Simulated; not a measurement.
# LaH, r2SCAN: a self-consistent calculation at fixed positions

Program: an electronic-structure code (development build), plane waves with its own PAW datasets. The cell is a known structure type with other elements put in, at an estimated volume. It was generated, and needn't be a real material.

## Input

Lengths are in Å, energies in eV and positions fractional. Keys for the starting density, mixing and convergence are left out.

```yaml
crystal:
  lattice:
    - [0.0, 2.71796, 2.71796]
    - [2.71796, 0.0, 2.71796]
    - [2.71796, 2.71796, 0.0]
  atoms:
    - { symbol: La, position: [0.0, 0.0, 0.0] }
    - { symbol: H, position: [0.5, 0.5, 0.5] }
kpoints:
  mp_grid: { grid: [6, 6, 6], shift: [0.0, 0.0, 0.0] }
magnetization:
  spin_polarized: false
scf:
  occupations: { method: fermi_dirac }
  lower_state_search: "off"
hamiltonian:
  pseudopotentials: { kind: paw }
  xc: r2scan
basis:
  ecutwfc: 500
```

## Result

- Free energy: -6281.5709 eV per cell, -3140.7855 eV per atom (its zero depends on the PAW datasets)
- Energy extrapolated to zero smearing: -6281.5492 eV per cell
- Valence electrons: 12
- k-points at the start of the run: 16
- Spin: not polarised

Electrons near each atom are the smooth valence density's integral over a sphere (radii in Å: La 1.40, H 0.66). The spheres may overlap, only waves up to 11 Å⁻¹ are summed, and the values aren't ionic charges.

| Atom | Electrons |
|---|---|
| La 1 | 8.21 |
| H 2 | 0.62 |

Long-wave Fourier components of the smooth valence density, as its integral over the cell times exp(-iG·r), in electrons:

| h k l | d, Å | Re | Im |
|---|---|---|---|
| 0 1 0 | 3.138 | 3.52 | 0.00 |
| 1 0 0 | 3.138 | 3.52 | 0.00 |
| 0 0 1 | 3.138 | 3.52 | 0.00 |
| 1 1 1 | 3.138 | 3.52 | 0.00 |
| 0 1 1 | 2.718 | 3.90 | 0.00 |
| 1 0 1 | 2.718 | 3.90 | 0.00 |
| 1 1 0 | 2.718 | 3.90 | 0.00 |
| 0 1 -1 | 1.922 | 1.65 | 0.00 |
| 1 0 -1 | 1.922 | 1.65 | 0.00 |
| 1 1 2 | 1.922 | 1.65 | 0.00 |
| 1 2 1 | 1.922 | 1.65 | 0.00 |
| 1 -1 0 | 1.922 | 1.65 | 0.00 |
| 2 1 1 | 1.922 | 1.65 | 0.00 |
| 0 2 1 | 1.639 | 0.10 | 0.00 |

This state isn't known to be the ground state.
